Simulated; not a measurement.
# Ga2Nb, r2SCAN: a self-consistent calculation at fixed positions

Program: an electronic-structure code (development build), plane waves with its own PAW datasets. The cell is a known structure type with other elements put in, then strained and with its atoms displaced. It was generated, and needn't be a real material.

## Input

Lengths are in Å, energies in eV and positions fractional. Keys for the starting density, mixing and convergence are left out.

```yaml
crystal:
  lattice:
    - [3.806237, -0.032288, 0.065279]
    - [-1.931081, 3.264746, -0.021541]
    - [0.068637, 0.013475, 4.026985]
  atoms:
    - { symbol: Ga, position: [0.385203, 0.654292, 0.474611] }
    - { symbol: Ga, position: [0.637413, 0.333831, 0.421007] }
    - { symbol: Nb, position: [0.010148, 0.004159, 0.053461] }
kpoints:
  mp_grid: { grid: [6, 6, 5], shift: [0.5, 0.5, 0.0] }
magnetization:
  spin_polarized: false
scf:
  occupations: { method: fermi_dirac }
  lower_state_search: "off"
hamiltonian:
  pseudopotentials: { kind: paw }
  xc: r2scan
basis:
  ecutwfc: 500
```

## Result

- Free energy: -12141.6609 eV per cell, -4047.2203 eV per atom (its zero depends on the PAW datasets)
- Energy extrapolated to zero smearing: -12141.6402 eV per cell
- Valence electrons: 39
- k-points at the start of the run: 90
- Spin: not polarised

Electrons near each atom are the smooth valence density's integral over a sphere (radii in Å: Ga 1.40, Nb 1.40). The spheres may overlap, only waves up to 11 Å⁻¹ are summed, and the values aren't ionic charges.

| Atom | Electrons |
|---|---|
| Ga 1 | 13.06 |
| Ga 2 | 13.16 |
| Nb 3 | 11.30 |

Long-wave Fourier components of the smooth valence density, as its integral over the cell times exp(-iG·r), in electrons:

| h k l | d, Å | Re | Im |
|---|---|---|---|
| 0 0 1 | 4.025 | -11.1 | -9.64 |
| 1 -1 0 | 3.308 | 3.15 | 0.20 |
| 1 0 0 | 3.258 | -6.04 | 0.49 |
| 0 1 0 | 3.248 | -2.87 | -0.58 |
| 1 -1 1 | 2.589 | 6.12 | -1.90 |
| 1 0 1 | 2.574 | 18.2 | 1.22 |
| 0 1 1 | 2.537 | 11.0 | 0.28 |
| 1 -1 -1 | 2.523 | 10.8 | -1.02 |
| 0 1 -1 | 2.519 | 15.6 | -1.45 |
| 1 0 -1 | 2.493 | 13.7 | -2.16 |
| 0 0 2 | 2.013 | 13.3 | 5.75 |
| 2 -1 0 | 1.902 | 14.3 | -2.35 |
| 1 -2 0 | 1.896 | 15.6 | -1.84 |
| 1 1 0 | 1.868 | 15.9 | -0.72 |

This state isn't known to be the ground state.
